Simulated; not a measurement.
# Tl3Pd3Gd3, PBE: a self-consistent calculation at fixed positions

Program: an electronic-structure code (development build), plane waves with its own PAW datasets. The cell is strained, with displaced atoms. It was generated, and needn't be a real material.

## Input

Lengths are in Å, energies in eV and positions fractional. Keys for the starting density, mixing and convergence are left out.

```yaml
crystal:
  lattice:
    - [3.902596, 6.890941, 0.012844]
    - [-4.089045, 6.998587, 0.038303]
    - [-0.01248, 0.014476, 3.786465]
  atoms:
    - { symbol: Tl, position: [0.234791, 0.758189, 0.004529] }
    - { symbol: Tl, position: [0.747341, 0.032965, 0.108094] }
    - { symbol: Tl, position: [0.04074, 0.224195, 0.093809] }
    - { symbol: Pd, position: [3.0e-05, 0.983951, 0.475144] }
    - { symbol: Pd, position: [0.304802, 0.363701, 0.962709] }
    - { symbol: Pd, position: [0.646301, 0.7109, 0.943945] }
    - { symbol: Gd, position: [0.608889, 0.416418, 0.465754] }
    - { symbol: Gd, position: [0.430105, 0.98399, 0.496592] }
    - { symbol: Gd, position: [0.002761, 0.603488, 0.45211] }
kpoints:
  mp_grid: { grid: [3, 3, 5], shift: [0.0, 0.5, 0.0] }
magnetization:
  spin_polarized: false
scf:
  occupations: { method: fermi_dirac }
  lower_state_search: "off"
hamiltonian:
  pseudopotentials: { kind: paw }
  xc: pbe
basis:
  ecutwfc: 420
```

## Result

- Free energy: -83229.9381 eV per cell, -9247.7709 eV per atom (its zero depends on the PAW datasets)
- Energy extrapolated to zero smearing: -83228.6247 eV per cell
- Valence electrons: 147
- k-points at the start of the run: 23
- Spin: not polarised

Electrons near each atom are the smooth valence density's integral over a sphere (radii in Å: Tl 1.40, Pd 1.40, Gd 1.40). The spheres may overlap, only waves up to 11 Å⁻¹ are summed, and the values aren't ionic charges.

| Atom | Electrons |
|---|---|
| Tl 1 | 11.47 |
| Tl 2 | 11.59 |
| Tl 3 | 11.43 |
| Pd 4 | 17.70 |
| Pd 5 | 17.24 |
| Pd 6 | 17.31 |
| Gd 7 | 15.80 |
| Gd 8 | 15.92 |
| Gd 9 | 15.87 |

Long-wave Fourier components of the smooth valence density, as its integral over the cell times exp(-iG·r), in electrons:

| h k l | d, Å | Re | Im |
|---|---|---|---|
| 0 1 0 | 7.007 | 4.54 | 6.28 |
| 1 1 0 | 6.943 | 0.01 | 2.66 |
| 1 0 0 | 6.846 | 1.96 | -2.25 |
| 1 2 0 | 4.052 | 15.7 | -14.2 |
| 1 -1 0 | 3.995 | 14.6 | 0.82 |
| 2 1 0 | 3.959 | 19.7 | 16.2 |
| 0 0 1 | 3.786 | -1.60 | -11.3 |
| 0 2 0 | 3.503 | 11.8 | 5.64 |
| 2 2 0 | 3.471 | 15.2 | 4.58 |
| 2 0 0 | 3.423 | 12.2 | -12.7 |
| 0 1 1 | 3.344 | -15.1 | -6.90 |
| 1 1 1 | 3.334 | -7.14 | -5.51 |
| 0 1 -1 | 3.318 | -3.15 | 4.72 |
| 1 0 -1 | 3.316 | -13.1 | 3.51 |

This state isn't known to be the ground state.
